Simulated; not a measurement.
# Si4Nb4Rh4, a composed functional: a self-consistent calculation at fixed positions

Program: an electronic-structure code (development build), plane waves with its own PAW datasets. The cell is a known structure type with other elements put in, at an estimated volume. It was generated, and needn't be a real material.

## Input

Lengths are in Å, energies in eV and positions fractional. Keys for the starting density, mixing and convergence are left out.

```yaml
crystal:
  lattice:
    - [6.428001, 0.0, 0.0]
    - [0.0, 3.783494, 0.0]
    - [0.0, 0.0, 7.369078]
  atoms:
    - { symbol: Si, position: [0.7788, 0.25, 0.6345] }
    - { symbol: Si, position: [0.7212, 0.75, 0.1345] }
    - { symbol: Si, position: [0.2788, 0.25, 0.8655] }
    - { symbol: Si, position: [0.2212, 0.75, 0.3655] }
    - { symbol: Nb, position: [0.0263, 0.25, 0.1728] }
    - { symbol: Nb, position: [0.4737, 0.75, 0.6728] }
    - { symbol: Nb, position: [0.5263, 0.25, 0.3272] }
    - { symbol: Nb, position: [0.9737, 0.75, 0.8272] }
    - { symbol: Rh, position: [0.1473, 0.25, 0.5659] }
    - { symbol: Rh, position: [0.3527, 0.75, 0.0659] }
    - { symbol: Rh, position: [0.6473, 0.25, 0.9341] }
    - { symbol: Rh, position: [0.8527, 0.75, 0.4341] }
kpoints:
  mp_grid: { grid: [3, 5, 3], shift: [0.0, 0.0, 0.5] }
magnetization:
  spin_polarized: false
scf:
  occupations: { method: cold, width: 0.1047 }
  lower_state_search: "off"
hamiltonian:
  pseudopotentials: { kind: paw }
  xc: { exchange: { pbe: 0.17, b88: 0.83 }, correlation: pbe }
basis:
  ecutwfc: 420
```

## Result

- Free energy: -46489.2994 eV per cell, -3874.1083 eV per atom (its zero depends on the PAW datasets)
- Energy extrapolated to zero smearing: -46489.3002 eV per cell
- Valence electrons: 136
- k-points at the start of the run: 12
- Spin: not polarised

Electrons near each atom are the smooth valence density's integral over a sphere (radii in Å: Si 1.40, Nb 1.40, Rh 1.40). The spheres may overlap, only waves up to 11 Å⁻¹ are summed, and the values aren't ionic charges.

| Atom | Electrons |
|---|---|
| Si 1 | 4.03 |
| Si 2 | 4.03 |
| Si 3 | 4.03 |
| Si 4 | 4.03 |
| Nb 5 | 11.29 |
| Nb 6 | 11.29 |
| Nb 7 | 11.29 |
| Nb 8 | 11.29 |
| Rh 9 | 16.65 |
| Rh 10 | 16.65 |
| Rh 11 | 16.65 |
| Rh 12 | 16.65 |

Long-wave Fourier components of the smooth valence density, as its integral over the cell times exp(-iG·r), in electrons:

| h k l | d, Å | Re | Im |
|---|---|---|---|
| 1 0 1 | 4.844 | -14.0 | 0.00 |
| 1 0 -1 | 4.844 | -14.0 | 0.00 |
| 0 0 2 | 3.684 | 14.1 | 0.00 |
| 0 1 1 | 3.366 | -3.67 | 0.00 |
| 0 1 -1 | 3.366 | 3.67 | 0.00 |
| 2 0 0 | 3.214 | 10.0 | 0.00 |
| 1 0 2 | 3.197 | -25.4 | 0.00 |
| 1 0 -2 | 3.197 | 25.4 | 0.00 |
| 1 1 1 | 2.982 | 26.3 | 0.00 |
| 1 1 -1 | 2.982 | 26.3 | 0.00 |
| 1 -1 1 | 2.982 | -26.3 | 0.00 |
| 1 -1 -1 | 2.982 | -26.3 | 0.00 |
| 2 0 1 | 2.946 | 7.62 | 0.00 |
| 2 0 -1 | 2.946 | -7.62 | 0.00 |

This state isn't known to be the ground state.
